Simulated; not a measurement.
# Bi2CdMgBr2S4, r2SCAN: a self-consistent calculation at fixed positions

Program: an electronic-structure code (development build), plane waves with its own PAW datasets. The cell is a crystal's, with a point defect. It was generated, and needn't be a real material.

## Input

Lengths are in Å, energies in eV and positions fractional. Keys for the starting density, mixing and convergence are left out.

```yaml
crystal:
  lattice:
    - [-0.076223, 4.041375, 0.126524]
    - [6.350189, -2.143962, -0.018333]
    - [0.107753, -0.305591, -9.365971]
  atoms:
    - { symbol: Bi, position: [0.339624, 0.57543, 0.307673] }
    - { symbol: Bi, position: [0.712925, 0.431605, 0.672429] }
    - { symbol: Cd, position: [0.989012, 0.985532, 0.49713] }
    - { symbol: Mg, position: [0.047905, 0.008426, 0.009275] }
    - { symbol: Br, position: [0.652276, 0.260938, 0.065873] }
    - { symbol: Br, position: [0.34155, 0.715779, 0.932588] }
    - { symbol: S, position: [0.962374, 0.835891, 0.269986] }
    - { symbol: S, position: [0.089583, 0.165748, 0.756234] }
    - { symbol: S, position: [0.378621, 0.725398, 0.577123] }
    - { symbol: S, position: [0.668785, 0.277189, 0.448889] }
kpoints:
  mp_grid: { grid: [5, 3, 2], shift: [0.0, 0.5, 0.5] }
magnetization:
  spin_polarized: false
scf:
  occupations: { method: gaussian, width: 0.1394 }
  lower_state_search: "off"
hamiltonian:
  pseudopotentials: { kind: paw }
  xc: r2scan
basis:
  ecutwfc: 500
```

## Result

- Free energy: -44233.4161 eV per cell, -4423.3416 eV per atom (its zero depends on the PAW datasets)
- Energy extrapolated to zero smearing: -44233.4161 eV per cell
- Valence electrons: 98
- k-points at the start of the run: 15
- Spin: not polarised

Electrons near each atom are the smooth valence density's integral over a sphere (radii in Å: Bi 1.40, Cd 1.40, Mg 1.40, Br 1.40, S 1.32). The spheres may overlap, only waves up to 11 Å⁻¹ are summed, and the values aren't ionic charges.

| Atom | Electrons |
|---|---|
| Bi 1 | 12.64 |
| Bi 2 | 12.80 |
| Cd 3 | 18.77 |
| Mg 4 | 8.85 |
| Br 5 | 6.16 |
| Br 6 | 6.10 |
| S 7 | 5.47 |
| S 8 | 5.34 |
| S 9 | 5.33 |
| S 10 | 5.47 |

Long-wave Fourier components of the smooth valence density, as its integral over the cell times exp(-iG·r), in electrons:

| h k l | d, Å | Re | Im |
|---|---|---|---|
| 0 0 1 | 9.352 | -19.7 | -0.57 |
| 0 1 0 | 6.309 | 6.09 | 1.48 |
| 0 1 1 | 5.236 | 9.12 | -3.00 |
| 0 1 -1 | 5.224 | -9.55 | -1.22 |
| 0 0 2 | 4.676 | 14.4 | -1.64 |
| 1 -1 0 | 3.884 | 16.6 | -2.05 |
| 1 0 0 | 3.800 | 12.9 | -0.50 |
| 0 1 2 | 3.761 | 21.2 | 0.64 |
| 0 1 -2 | 3.752 | 36.5 | -2.25 |
| 1 -1 -1 | 3.669 | -16.8 | 2.02 |
| 1 0 -1 | 3.596 | 2.67 | -6.78 |
| 1 -1 1 | 3.510 | 0.28 | -2.69 |
| 1 0 1 | 3.450 | -13.3 | -4.53 |
| 0 2 0 | 3.154 | 16.8 | 0.50 |

This state isn't known to be the ground state.
